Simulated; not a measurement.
# Hf2B2Hg8, PBE: a self-consistent calculation at fixed positions

Program: an electronic-structure code (development build), plane waves with its own PAW datasets. The cell is a known structure type with other elements put in, then strained and with its atoms displaced. It was generated, and needn't be a real material.

## Input

Lengths are in Å, energies in eV and positions fractional. Keys for the starting density, mixing and convergence are left out.

```yaml
crystal:
  lattice:
    - [-4.235465, 4.2632, 3.858284]
    - [4.248001, -4.182387, 3.78303]
    - [4.125233, 4.072155, -3.769214]
  atoms:
    - { symbol: Hf, position: [0.854207, 0.117829, 0.736688] }
    - { symbol: Hf, position: [0.130083, 0.867187, 0.253605] }
    - { symbol: B, position: [0.358271, 0.60573, 0.75052] }
    - { symbol: B, position: [0.638929, 0.363395, 0.252387] }
    - { symbol: Hg, position: [0.26941, 0.203366, 0.080198] }
    - { symbol: Hg, position: [0.20803, 0.632661, 0.936179] }
    - { symbol: Hg, position: [0.648829, 0.214818, 0.434482] }
    - { symbol: Hg, position: [0.183056, 0.249955, 0.566696] }
    - { symbol: Hg, position: [0.755963, 0.823897, 0.942875] }
    - { symbol: Hg, position: [0.802867, 0.737532, 0.422054] }
    - { symbol: Hg, position: [0.375816, 0.810363, 0.560715] }
    - { symbol: Hg, position: [0.812441, 0.3801, 0.048591] }
kpoints:
  mp_grid: { grid: [3, 3, 3], shift: [0.5, 0.0, 0.0] }
magnetization:
  spin_polarized: false
scf:
  occupations: { method: fermi_dirac, width: 0.1288 }
  lower_state_search: "off"
hamiltonian:
  pseudopotentials: { kind: paw }
  xc: pbe
basis:
  ecutwfc: 420
```

## Result

- Free energy: -142251.9046 eV per cell, -11854.3254 eV per atom (its zero depends on the PAW datasets)
- Energy extrapolated to zero smearing: -142251.7300 eV per cell
- Valence electrons: 218
- k-points at the start of the run: 14
- Spin: not polarised

Electrons near each atom are the smooth valence density's integral over a sphere (radii in Å: Hf 1.40, B 1.15, Hg 1.40). The spheres may overlap, only waves up to 11 Å⁻¹ are summed, and the values aren't ionic charges.

| Atom | Electrons |
|---|---|
| Hf 1 | 24.16 |
| Hf 2 | 24.15 |
| B 3 | 3.24 |
| B 4 | 3.41 |
| Hg 5 | 18.75 |
| Hg 6 | 18.93 |
| Hg 7 | 19.01 |
| Hg 8 | 18.85 |
| Hg 9 | 18.74 |
| Hg 10 | 18.79 |
| Hg 11 | 18.82 |
| Hg 12 | 18.85 |

Long-wave Fourier components of the smooth valence density, as its integral over the cell times exp(-iG·r), in electrons:

| h k l | d, Å | Re | Im |
|---|---|---|---|
| 1 -1 0 | 5.985 | -3.80 | 1.08 |
| 0 0 1 | 5.829 | -1.66 | -2.39 |
| 1 0 0 | 5.692 | 26.2 | 3.16 |
| 0 1 0 | 5.654 | 26.0 | 0.21 |
| 1 0 -1 | 5.633 | 26.8 | -0.63 |
| 0 1 -1 | 5.572 | -30.2 | 0.32 |
| 1 -1 -1 | 4.186 | 65.4 | 2.68 |
| 1 -1 1 | 4.166 | -64.6 | -3.93 |
| 1 1 -1 | 3.820 | -1.40 | 3.93 |
| 2 -1 0 | 3.404 | 7.55 | -2.09 |
| 2 -1 -1 | 3.397 | -11.2 | 0.25 |
| 1 -2 0 | 3.380 | 10.2 | 3.69 |
| 1 -2 1 | 3.357 | 13.0 | 0.41 |
| 1 0 1 | 3.350 | 4.27 | -2.13 |

This state isn't known to be the ground state.
